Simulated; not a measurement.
# P2Ag2K4, PBE0: a self-consistent calculation at fixed positions

Program: an electronic-structure code (development build), plane waves with its own PAW datasets. The cell is strained, with displaced atoms. It was generated, and needn't be a real material.

## Input

Lengths are in Å, energies in eV and positions fractional. Keys for the starting density, mixing and convergence are left out.

```yaml
crystal:
  lattice:
    - [5.215235, 3.967087, 0.037212]
    - [4.901176, -3.566532, 0.135868]
    - [-0.105192, 0.076473, -6.126577]
  atoms:
    - { symbol: P, position: [0.248205, 0.736237, 0.746458] }
    - { symbol: P, position: [0.743727, 0.248585, 0.244025] }
    - { symbol: Ag, position: [0.498247, 0.476171, 0.987735] }
    - { symbol: Ag, position: [0.512873, 0.502326, 0.498857] }
    - { symbol: K, position: [0.684034, 0.979884, 0.764278] }
    - { symbol: K, position: [0.316604, 0.043039, 0.252386] }
    - { symbol: K, position: [0.969567, 0.689011, 0.254554] }
    - { symbol: K, position: [0.048313, 0.293763, 0.757867] }
kpoints:
  mp_grid: { grid: [2, 2, 2], shift: [0, 0, 0] }
magnetization:
  spin_polarized: false
scf:
  occupations: { method: fermi_dirac, width: 0.0685 }
hamiltonian:
  pseudopotentials: { kind: paw }
  xc: pbe0
basis:
  ecutwfc: 420
```

## Result

The hybrid ran on the mesh above. Its free energy and density were then corrected to a 3×3×3 mesh, by adding the change that a PBE run showed between the two meshes.

- Free energy: -22857.4290 eV per cell, -2857.1786 eV per atom (its zero depends on the PAW datasets)
- Valence electrons: 84
- k-points at the start of the run: 8
- Spin: not polarised

Electrons near each atom are the smooth valence density's integral over a sphere (radii in Å: P 1.39, Ag 1.40, K 1.40). The spheres may overlap, only waves up to 11 Å⁻¹ are summed, and the values aren't ionic charges.

| Atom | Electrons |
|---|---|
| P 1 | 4.47 |
| P 2 | 4.52 |
| Ag 3 | 18.18 |
| Ag 4 | 18.22 |
| K 5 | 7.84 |
| K 6 | 7.83 |
| K 7 | 7.84 |
| K 8 | 7.84 |

Long-wave Fourier components of the smooth valence density, as the integral over the cell of the density times exp(-iG·r), in electrons:

| h k l | d, Å | Re | Im |
|---|---|---|---|
| 1 0 0 | 6.276 | -25.9 | 0.39 |
| 0 0 1 | 6.122 | 0.74 | 1.16 |
| 0 1 0 | 5.802 | -24.2 | -3.57 |
| 1 1 0 | 5.043 | 24.2 | 2.23 |
| 1 0 1 | 4.384 | -2.07 | -1.82 |
| 1 0 -1 | 4.381 | 1.90 | 0.33 |
| 0 1 -1 | 4.303 | -2.61 | -2.56 |
| 0 1 1 | 4.126 | 4.10 | -3.60 |
| 1 1 -1 | 3.963 | -0.38 | 2.18 |
| 1 1 1 | 3.826 | -0.41 | 5.57 |
| 1 -1 0 | 3.757 | 19.6 | -2.93 |
| 1 -1 1 | 3.242 | -21.4 | 1.37 |
| 2 1 0 | 3.167 | -38.8 | 0.90 |
| 1 -1 -1 | 3.163 | 20.5 | -1.36 |

This state isn't known to be the ground state.
